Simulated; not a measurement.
# Au2ScNiN2C2S2, r2SCAN: a self-consistent calculation at fixed positions

Program: an electronic-structure code (development build), plane waves with its own PAW datasets. The cell is a stack of two films. It was generated, and needn't be a real material.

## Input

Lengths are in Å, energies in eV and positions fractional. Keys for the starting density, mixing and convergence are left out.

```yaml
crystal:
  lattice:
    - [5.254609, -0.04471, 0.038093]
    - [-0.578837, -3.302366, 0.012254]
    - [0.082403, -0.056904, 11.308411]
  atoms:
    - { symbol: Au, position: [0.313124, 0.520901, 0.25889] }
    - { symbol: Au, position: [0.775736, 0.537699, 0.154344] }
    - { symbol: Sc, position: [0.307437, 0.016208, 0.058096] }
    - { symbol: Ni, position: [0.993532, 0.909696, 0.669837] }
    - { symbol: "N", position: [0.652667, 0.759641, 0.568621] }
    - { symbol: "N", position: [0.303331, 0.09881, 0.760552] }
    - { symbol: C, position: [0.414545, 0.631278, 0.54539] }
    - { symbol: C, position: [0.517923, 0.214649, 0.791669] }
    - { symbol: S, position: [0.139479, 0.498489, 0.51017] }
    - { symbol: S, position: [0.813609, 0.344894, 0.82648] }
kpoints:
  mp_grid: { grid: [4, 5, 2], shift: [0.5, 0.5, 0.5] }
magnetization:
  spin_polarized: false
scf:
  occupations: { method: fermi_dirac }
  lower_state_search: "off"
hamiltonian:
  pseudopotentials: { kind: paw }
  xc: r2scan
basis:
  ecutwfc: 500
```

## Result

- Free energy: -37393.5232 eV per cell, -3739.3523 eV per atom (its zero depends on the PAW datasets)
- Energy extrapolated to zero smearing: -37393.4077 eV per cell
- Valence electrons: 97
- k-points at the start of the run: 20
- Spin: not polarised

Electrons near each atom are the smooth valence density's integral over a sphere (radii in Å: Au 1.40, Sc 1.40, Ni 1.38, N 1.02, C 1.06, S 1.32). The spheres may overlap, only waves up to 11 Å⁻¹ are summed, and the values aren't ionic charges.

| Atom | Electrons |
|---|---|
| Au 1 | 17.78 |
| Au 2 | 17.74 |
| Sc 3 | 9.26 |
| Ni 4 | 17.47 |
| N 5 | 5.06 |
| N 6 | 5.32 |
| C 7 | 4.71 |
| C 8 | 4.86 |
| S 9 | 5.95 |
| S 10 | 5.75 |

Long-wave Fourier components of the smooth valence density, as its integral over the cell times exp(-iG·r), in electrons:

| h k l | d, Å | Re | Im |
|---|---|---|---|
| 0 0 1 | 11.307 | 0.69 | -4.72 |
| 0 0 2 | 5.654 | -24.1 | -33.3 |
| 1 0 0 | 5.183 | 4.15 | -7.30 |
| 1 0 1 | 4.740 | -12.3 | 19.5 |
| 1 0 -1 | 4.683 | -1.00 | -9.11 |
| 1 0 2 | 3.851 | 5.28 | -8.91 |
| 1 0 -2 | 3.790 | -12.6 | 13.4 |
| 0 0 3 | 3.769 | -5.75 | 3.09 |
| 0 1 0 | 3.307 | -9.00 | 10.0 |
| 0 1 1 | 3.183 | -0.62 | 22.2 |
| 0 1 -1 | 3.166 | -3.74 | -40.6 |
| 1 0 3 | 3.072 | 15.3 | -19.5 |
| 1 0 -3 | 3.025 | 6.93 | -10.8 |
| 1 -1 0 | 3.022 | 13.3 | -12.8 |

This state isn't known to be the ground state.
